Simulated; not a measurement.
# CoW2B2, HSE06: a self-consistent calculation at fixed positions

Program: an electronic-structure code (development build), plane waves with its own PAW datasets. The cell is strained, with displaced atoms. It was generated, and needn't be a real material.

## Input

Lengths are in Å, energies in eV and positions fractional. Keys for the starting density, mixing and convergence are left out.

```yaml
crystal:
  lattice:
    - [0.025935, 0.196856, 3.142689]
    - [3.653173, -2.172917, 1.458824]
    - [3.605535, 2.139274, -1.401067]
  atoms:
    - { symbol: Co, position: [0.97572, 0.006249, 0.004985] }
    - { symbol: W, position: [0.486766, 0.705575, 0.701124] }
    - { symbol: W, position: [0.558118, 0.281573, 0.280304] }
    - { symbol: B, position: [0.758209, 0.663766, 0.308758] }
    - { symbol: B, position: [0.197542, 0.304365, 0.713435] }
kpoints:
  mp_grid: { grid: [4, 3, 3], shift: [0, 0, 0] }
magnetization:
  spin_polarized: false
scf:
  occupations: { method: fermi_dirac, width: 0.0395 }
hamiltonian:
  pseudopotentials: { kind: paw }
  xc: hse06
basis:
  ecutwfc: 420
```

## Result

The hybrid ran on the mesh above. Its free energy and density were then corrected to a 7×5×5 mesh, by adding the change that a PBE run showed between the two meshes.

- Free energy: -26207.5528 eV per cell, -5241.5106 eV per atom (its zero depends on the PAW datasets)
- Valence electrons: 51
- k-points at the start of the run: 19
- Spin: not polarised

Electrons near each atom are the smooth valence density's integral over a sphere (radii in Å: Co 1.39, W 1.40, B 1.15). The spheres may overlap, only waves up to 11 Å⁻¹ are summed, and the values aren't ionic charges.

| Atom | Electrons |
|---|---|
| Co 1 | 17.82 |
| W 2 | 12.84 |
| W 3 | 12.91 |
| B 4 | 3.46 |
| B 5 | 3.35 |

Long-wave Fourier components of the smooth valence density, as its integral over the cell times exp(-iG·r), in electrons:

| h k l | d, Å | Re | Im |
|---|---|---|---|
| 0 1 0 | 3.833 | 8.10 | -0.89 |
| 0 0 1 | 3.795 | 8.45 | -0.64 |
| 0 1 1 | 3.629 | 1.73 | -2.43 |
| 1 1 0 | 2.887 | 16.2 | 0.13 |
| 1 0 -1 | 2.852 | 9.92 | 1.63 |
| 1 0 0 | 2.728 | -0.22 | 3.74 |
| 1 1 -1 | 2.425 | 1.59 | 3.65 |
| 0 1 -1 | 2.241 | 19.0 | -0.49 |
| 1 1 1 | 2.189 | 17.3 | 0.59 |
| 1 -1 -1 | 2.172 | 19.0 | 0.27 |
| 0 2 1 | 2.139 | 15.1 | -0.42 |
| 0 1 2 | 2.119 | 15.6 | -0.12 |
| 1 2 0 | 2.034 | 16.3 | 0.62 |
| 1 0 -2 | 1.998 | 16.8 | 0.31 |

This state isn't known to be the ground state.
